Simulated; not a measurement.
# Cu2O4Rb2, a composed functional: a self-consistent calculation at fixed positions

Program: an electronic-structure code (development build), plane waves with its own PAW datasets. The cell is a known structure type with other elements put in, then strained and with its atoms displaced. It was generated, and needn't be a real material.

## Input

Lengths are in Å, energies in eV and positions fractional. Keys for the starting density, mixing and convergence are left out.

```yaml
crystal:
  lattice:
    - [5.266195, -0.001574, -0.009398]
    - [2.634936, -6.165547, 0.005031]
    - [0.009776, 0.008669, -5.458034]
  atoms:
    - { symbol: Cu, position: [0.99531, 0.996076, 0.742406] }
    - { symbol: Cu, position: [0.006758, 0.99467, 0.249484] }
    - { symbol: O, position: [0.104449, 0.786071, 0.999108] }
    - { symbol: O, position: [0.882297, 0.20659, 0.503288] }
    - { symbol: O, position: [0.894369, 0.211255, 0.9893] }
    - { symbol: O, position: [0.11656, 0.78921, 0.517202] }
    - { symbol: Rb, position: [0.322255, 0.358281, 0.747803] }
    - { symbol: Rb, position: [0.672965, 0.636546, 0.24434] }
kpoints:
  mp_grid: { grid: [4, 3, 4], shift: [0.5, 0.5, 0.0] }
magnetization:
  spin_polarized: false
scf:
  occupations: { method: fermi_dirac }
  lower_state_search: "off"
hamiltonian:
  pseudopotentials: { kind: paw }
  xc: { exchange: { rpbe: 0.37, pbe: 0.63 }, correlation: pbesol }
basis:
  ecutwfc: 420
```

## Result

- Free energy: -22094.0610 eV per cell, -2761.7576 eV per atom (its zero depends on the PAW datasets)
- Energy extrapolated to zero smearing: -22094.0498 eV per cell
- Valence electrons: 80
- k-points at the start of the run: 24
- Spin: not polarised

Electrons near each atom are the smooth valence density's integral over a sphere (radii in Å: Cu 1.40, O 0.95, Rb 1.40). The spheres may overlap, only waves up to 11 Å⁻¹ are summed, and the values aren't ionic charges.

| Atom | Electrons |
|---|---|
| Cu 1 | 19.73 |
| Cu 2 | 19.24 |
| O 3 | 5.56 |
| O 4 | 5.57 |
| O 5 | 5.54 |
| O 6 | 5.60 |
| Rb 7 | 7.46 |
| Rb 8 | 7.46 |

Long-wave Fourier components of the smooth valence density, as the integral over the cell of the density times exp(-iG·r), in electrons:

| h k l | d, Å | Re | Im |
|---|---|---|---|
| 0 1 0 | 6.165 | 31.4 | 0.92 |
| 0 0 1 | 5.458 | -0.58 | 1.12 |
| 1 1 0 | 4.844 | 46.3 | 0.86 |
| 1 0 0 | 4.842 | 44.6 | -0.24 |
| 0 1 -1 | 4.093 | -9.84 | -0.14 |
| 0 1 1 | 4.080 | 7.73 | 0.59 |
| 1 0 1 | 3.630 | 7.99 | 1.04 |
| 1 1 1 | 3.627 | -11.8 | 0.16 |
| 1 1 -1 | 3.619 | 9.21 | -0.75 |
| 1 0 -1 | 3.614 | -8.42 | -0.68 |
| 1 2 0 | 3.241 | 31.4 | 1.78 |
| 1 -1 0 | 3.239 | 30.3 | -1.01 |
| 0 2 0 | 3.082 | 11.2 | 1.29 |
| 1 -1 1 | 2.791 | -2.92 | -0.46 |

This state isn't known to be the ground state.
